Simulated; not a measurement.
# PrFN2H6, r2SCAN: a self-consistent calculation at fixed positions

Program: an electronic-structure code (development build), plane waves with its own PAW datasets. The system is an isolated atom, molecule or cluster in a periodic box.

## Input

Lengths are in Å, energies in eV and positions fractional. Keys for the starting density, mixing and convergence are left out.

```yaml
crystal:
  lattice:
    - [13.606634, 0.0, 0.0]
    - [0.0, 13.606634, 0.0]
    - [0.0, 0.0, 13.606634]
  atoms:
    - { symbol: Pr, position: [0.5, 0.5, 0.5], spin: 2 }
    - { symbol: F, position: [0.669217225, 0.5, 0.569517281] }
    - { symbol: "N", position: [0.40572101, 0.663296002, 0.577462789] }
    - { symbol: H, position: [0.406527869, 0.66189848, 0.652408852] }
    - { symbol: H, position: [0.439048717, 0.726705691, 0.555372254] }
    - { symbol: H, position: [0.334142754, 0.666138204, 0.555372254] }
    - { symbol: "N", position: [0.40572101, 0.336703998, 0.577462789] }
    - { symbol: H, position: [0.406527869, 0.33810152, 0.652408852] }
    - { symbol: H, position: [0.334142754, 0.333861796, 0.555372254] }
    - { symbol: H, position: [0.439048717, 0.273294309, 0.555372254] }
kpoints:
  mp_grid: { grid: [1, 1, 1], shift: [0.0, 0.0, 0.0] }
magnetization:
  spin_polarized: true
scf:
  occupations: { method: methfessel_paxton, width: 0.0131 }
hamiltonian:
  pseudopotentials: { kind: paw }
  xc: r2scan
basis:
  ecutwfc: 500
```

## Result

- Free energy: -8626.0370 eV per cell, -862.6037 eV per atom (its zero depends on the PAW datasets)
- Energy extrapolated to zero smearing: -8626.0370 eV per cell
- Valence electrons: 36
- k-points at the start of the run: 1 (the crystal's symmetry wasn't imposed)
- Spin: collinear
- Total spin moment of the cell: about 2.0 μB

Electrons near each atom are the smooth valence density's integral over a sphere (radii in Å: Pr 1.40, F 0.96, N 1.02, H 0.66). The spheres may overlap, only waves up to 11 Å⁻¹ are summed, and the values aren't ionic charges. The spin moments are the program's own, from other spheres that don't overlap.

| Atom | Electrons | Spin moment, μB |
|---|---|---|
| Pr 1 | 10.41 | 2.55 |
| F 2 | 6.65 | -0.03 |
| N 3 | 5.48 | -0.01 |
| H 4 | 0.95 | 0.00 |
| H 5 | 0.95 | 0.00 |
| H 6 | 0.95 | 0.00 |
| N 7 | 5.48 | -0.01 |
| H 8 | 0.95 | 0.00 |
| H 9 | 0.95 | 0.00 |
| H 10 | 0.95 | 0.00 |

Long-wave Fourier components of the smooth valence density, as its integral over the cell times exp(-iG·r), in electrons:

| h k l | d, Å | Re | Im |
|---|---|---|---|
| 0 0 1 | 13.607 | -32.0 | 10.3 |
| 0 1 0 | 13.607 | -26.9 | 0.00 |
| 1 0 0 | 13.607 | -28.0 | -2.46 |
| 0 1 1 | 9.621 | 24.2 | -6.47 |
| 0 1 -1 | 9.621 | 24.2 | 6.47 |
| 1 0 1 | 9.621 | 26.3 | -5.41 |
| 1 0 -1 | 9.621 | 23.7 | 8.95 |
| 1 1 0 | 9.621 | 20.8 | -2.04 |
| 1 -1 0 | 9.621 | 20.8 | -2.04 |
| 1 1 1 | 7.856 | -18.1 | 6.20 |
| 1 1 -1 | 7.856 | -19.6 | -2.11 |
| 1 -1 1 | 7.856 | -18.1 | 6.20 |
| 1 -1 -1 | 7.856 | -19.6 | -2.11 |
| 0 0 2 | 6.803 | 22.2 | -16.9 |

A later search on this cell and these settings reached a state 8.8 meV per atom lower, so the state above isn't the ground state.
